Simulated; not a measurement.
# Mo4Rb2Mn, PBE: a self-consistent calculation at fixed positions

Program: an electronic-structure code (development build), plane waves with its own PAW datasets. The cell is a known structure type with other elements put in, at an estimated volume. It was generated, and needn't be a real material.

## Input

Lengths are in Å, energies in eV and positions fractional. Keys for the starting density, mixing and convergence are left out.

```yaml
crystal:
  lattice:
    - [0.0, 4.713709, 0.0]
    - [4.713709, 0.0, 0.0]
    - [2.356854, 2.356854, -7.5326]
  atoms:
    - { symbol: Mo, position: [0.1546, 0.1546, 0.6908] }
    - { symbol: Mo, position: [0.8454, 0.8454, 0.3092] }
    - { symbol: Rb, position: [0.3551, 0.3551, 0.2898] }
    - { symbol: Rb, position: [0.6449, 0.6449, 0.7102] }
    - { symbol: Mo, position: [0.5, 0.0, 0.0] }
    - { symbol: Mo, position: [0.0, 0.5, 0.0] }
    - { symbol: Mn, position: [0.0, 0.0, 0.0] }
kpoints:
  mp_grid: { grid: [4, 4, 3], shift: [0.5, 0.5, 0.0] }
magnetization:
  spin_polarized: false
scf:
  occupations: { method: cold, width: 0.0338 }
  lower_state_search: "off"
hamiltonian:
  pseudopotentials: { kind: paw }
  xc: pbe
basis:
  ecutwfc: 420
```

## Result

- Free energy: -30242.3406 eV per cell, -4320.3344 eV per atom (its zero depends on the PAW datasets)
- Energy extrapolated to zero smearing: -30242.3403 eV per cell
- Valence electrons: 89
- k-points at the start of the run: 16
- Spin: not polarised

Electrons near each atom are the smooth valence density's integral over a sphere (radii in Å: Mo 1.40, Rb 1.40, Mn 1.40). The spheres may overlap, only waves up to 11 Å⁻¹ are summed, and the values aren't ionic charges.

| Atom | Electrons |
|---|---|
| Mo 1 | 12.42 |
| Mo 2 | 12.42 |
| Rb 3 | 7.61 |
| Rb 4 | 7.61 |
| Mo 5 | 12.52 |
| Mo 6 | 12.52 |
| Mn 7 | 15.69 |

Long-wave Fourier components of the smooth valence density, as its integral over the cell times exp(-iG·r), in electrons:

| h k l | d, Å | Re | Im |
|---|---|---|---|
| 0 0 1 | 7.533 | 26.4 | 0.00 |
| 0 1 1 | 4.499 | 17.0 | 0.00 |
| 1 0 1 | 4.499 | 17.0 | 0.00 |
| 0 1 0 | 4.499 | 17.0 | 0.00 |
| 1 0 0 | 4.499 | 17.0 | 0.00 |
| 0 0 2 | 3.766 | 7.07 | 0.00 |
| 0 1 2 | 3.437 | 3.21 | 0.00 |
| 1 0 2 | 3.437 | 3.21 | 0.00 |
| 0 1 -1 | 3.437 | 3.21 | 0.00 |
| 1 0 -1 | 3.437 | 3.21 | 0.00 |
| 1 -1 0 | 3.333 | 20.4 | 0.00 |
| 1 1 1 | 3.333 | 20.4 | 0.00 |
| 1 -1 1 | 3.048 | -12.6 | 0.00 |
| 1 -1 -1 | 3.048 | -12.6 | 0.00 |

This state isn't known to be the ground state.
